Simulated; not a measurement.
# Ca2H2Br2, r2SCAN: a self-consistent calculation at fixed positions

Program: an electronic-structure code (development build), plane waves with its own PAW datasets. The cell is disordered. It was generated, and needn't be a real material.

## Input

Lengths are in Å, energies in eV and positions fractional. Keys for the starting density, mixing and convergence are left out.

```yaml
crystal:
  lattice:
    - [5.31072, 0.082896, -0.666417]
    - [0.276993, 5.033261, -1.239367]
    - [0.458354, -0.375457, 4.999027]
  atoms:
    - { symbol: Ca, position: [0.571723, 0.539919, 0.800659] }
    - { symbol: Ca, position: [0.243154, 0.041754, 0.514284] }
    - { symbol: H, position: [0.766378, 0.179347, 0.375094] }
    - { symbol: H, position: [0.984553, 0.237497, 0.991969] }
    - { symbol: Br, position: [0.040261, 0.810147, 0.937188] }
    - { symbol: Br, position: [0.777481, 0.761964, 0.375998] }
kpoints:
  mp_grid: { grid: [4, 4, 4], shift: [0.0, 0.5, 0.5] }
magnetization:
  spin_polarized: false
scf:
  occupations: { method: fermi_dirac }
  lower_state_search: "off"
hamiltonian:
  pseudopotentials: { kind: paw }
  xc: r2scan
basis:
  ecutwfc: 500
```

## Result

- Free energy: -9262.0525 eV per cell, -1543.6754 eV per atom (its zero depends on the PAW datasets)
- Energy extrapolated to zero smearing: -9262.0103 eV per cell
- Valence electrons: 36
- k-points at the start of the run: 32
- Spin: not polarised

Electrons near each atom are the smooth valence density's integral over a sphere (radii in Å: Ca 1.40, H 0.66, Br 1.40). The spheres may overlap, only waves up to 11 Å⁻¹ are summed, and the values aren't ionic charges.

| Atom | Electrons |
|---|---|
| Ca 1 | 8.37 |
| Ca 2 | 8.35 |
| H 3 | 0.58 |
| H 4 | 0.56 |
| Br 5 | 6.21 |
| Br 6 | 6.22 |

Long-wave Fourier components of the smooth valence density, as its integral over the cell times exp(-iG·r), in electrons:

| h k l | d, Å | Re | Im |
|---|---|---|---|
| 1 0 0 | 5.327 | 0.57 | 0.70 |
| 0 1 0 | 4.924 | 2.55 | 7.77 |
| 0 0 1 | 4.795 | -3.79 | 5.54 |
| 0 1 -1 | 4.114 | -7.20 | 8.25 |
| 1 1 0 | 3.793 | 3.04 | -7.09 |
| 1 0 -1 | 3.573 | 0.18 | 7.19 |
| 1 0 1 | 3.555 | 3.29 | -1.38 |
| 1 -1 0 | 3.461 | 11.1 | -9.87 |
| 1 1 -1 | 3.391 | 2.62 | -1.30 |
| 1 -1 1 | 3.136 | 1.33 | 7.08 |
| 0 1 1 | 3.010 | -7.19 | -2.55 |
| 1 1 1 | 2.682 | 8.18 | 9.66 |
| 2 0 0 | 2.664 | -2.16 | -4.77 |
| 1 -1 -1 | 2.563 | -2.83 | -0.61 |

This state isn't known to be the ground state.
